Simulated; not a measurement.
# Se4Li2Nb2, PBEsol with spin-orbit coupling: a self-consistent calculation at fixed positions

Program: an electronic-structure code (development build), plane waves with its own PAW datasets. The cell is a known structure type with other elements put in, at an estimated volume. It was generated, and needn't be a real material.

## Input

Lengths are in Å, energies in eV and positions fractional. Keys for the starting density, mixing and convergence are left out.

```yaml
crystal:
  lattice:
    - [1.759603, 3.047722, 0.0]
    - [-1.759603, 3.047722, 0.0]
    - [0.0, 0.0, 13.62887]
  atoms:
    - { symbol: Se, position: [0.3333, 0.3334, 0.128] }
    - { symbol: Se, position: [0.6666, 0.6667, 0.628] }
    - { symbol: Se, position: [0.3333, 0.3334, 0.372] }
    - { symbol: Se, position: [0.6667, 0.6667, 0.872] }
    - { symbol: Li, position: [0.0, 0.0, 0.0] }
    - { symbol: Li, position: [0.0, 0.0, 0.5] }
    - { symbol: Nb, position: [0.0, 0.0, 0.25], spin: 1, spin_axis: [0.0, 0.0, 1.0] }
    - { symbol: Nb, position: [0.0, 0.0, 0.75], spin: 1, spin_axis: [0.0, 0.0, 1.0] }
kpoints:
  mp_grid: { grid: [6, 6, 2], shift: [0.0, 0.0, 0.5] }
magnetization:
  noncollinear: true
  spin_orbit: true
scf:
  occupations: { method: fermi_dirac, width: 0.0135 }
hamiltonian:
  pseudopotentials: { kind: paw_fr }
  xc: pbesol
basis:
  ecutwfc: 420
```

## Result

- Free energy: -31105.3632 eV per cell, -3888.1704 eV per atom (its zero depends on the PAW datasets)
- Energy extrapolated to zero smearing: -31105.3632 eV per cell
- Valence electrons: 96
- k-points at the start of the run: 42
- Spin: spinor wavefunctions, with every site's spin moment under 0.01 μB

Electrons near each atom are the smooth valence density's integral over a sphere (radii in Å: Se 1.40, Li 1.40, Nb 1.40). The spheres may overlap, only waves up to 11 Å⁻¹ are summed, and the values aren't ionic charges.

| Atom | Electrons |
|---|---|
| Se 1 | 15.23 |
| Se 2 | 15.23 |
| Se 3 | 15.23 |
| Se 4 | 15.23 |
| Li 5 | 2.73 |
| Li 6 | 2.73 |
| Nb 7 | 11.36 |
| Nb 8 | 11.36 |

Long-wave Fourier components of the smooth valence density, as its integral over the cell times exp(-iG·r), in electrons:

| h k l | d, Å | Re | Im |
|---|---|---|---|
| 0 0 2 | 6.814 | -19.5 | 0.00 |
| 0 0 4 | 3.407 | -27.7 | 0.00 |
| 1 0 0 | 3.048 | -4.58 | 0.00 |
| 1 1 0 | 3.048 | -4.58 | 0.00 |
| 0 1 0 | 3.048 | -4.58 | 0.01 |
| 1 0 1 | 2.974 | -27.0 | 0.00 |
| 1 0 -1 | 2.974 | 27.0 | 0.01 |
| 1 1 1 | 2.974 | 27.0 | 0.00 |
| 1 1 -1 | 2.974 | -27.0 | 0.01 |
| 0 1 1 | 2.974 | -27.0 | 0.01 |
| 0 1 -1 | 2.974 | 27.0 | -0.01 |
| 1 0 2 | 2.782 | -8.03 | 0.01 |
| 1 0 -2 | 2.782 | -8.02 | -0.01 |
| 1 1 2 | 2.782 | -8.03 | -0.01 |

This state isn't known to be the ground state.
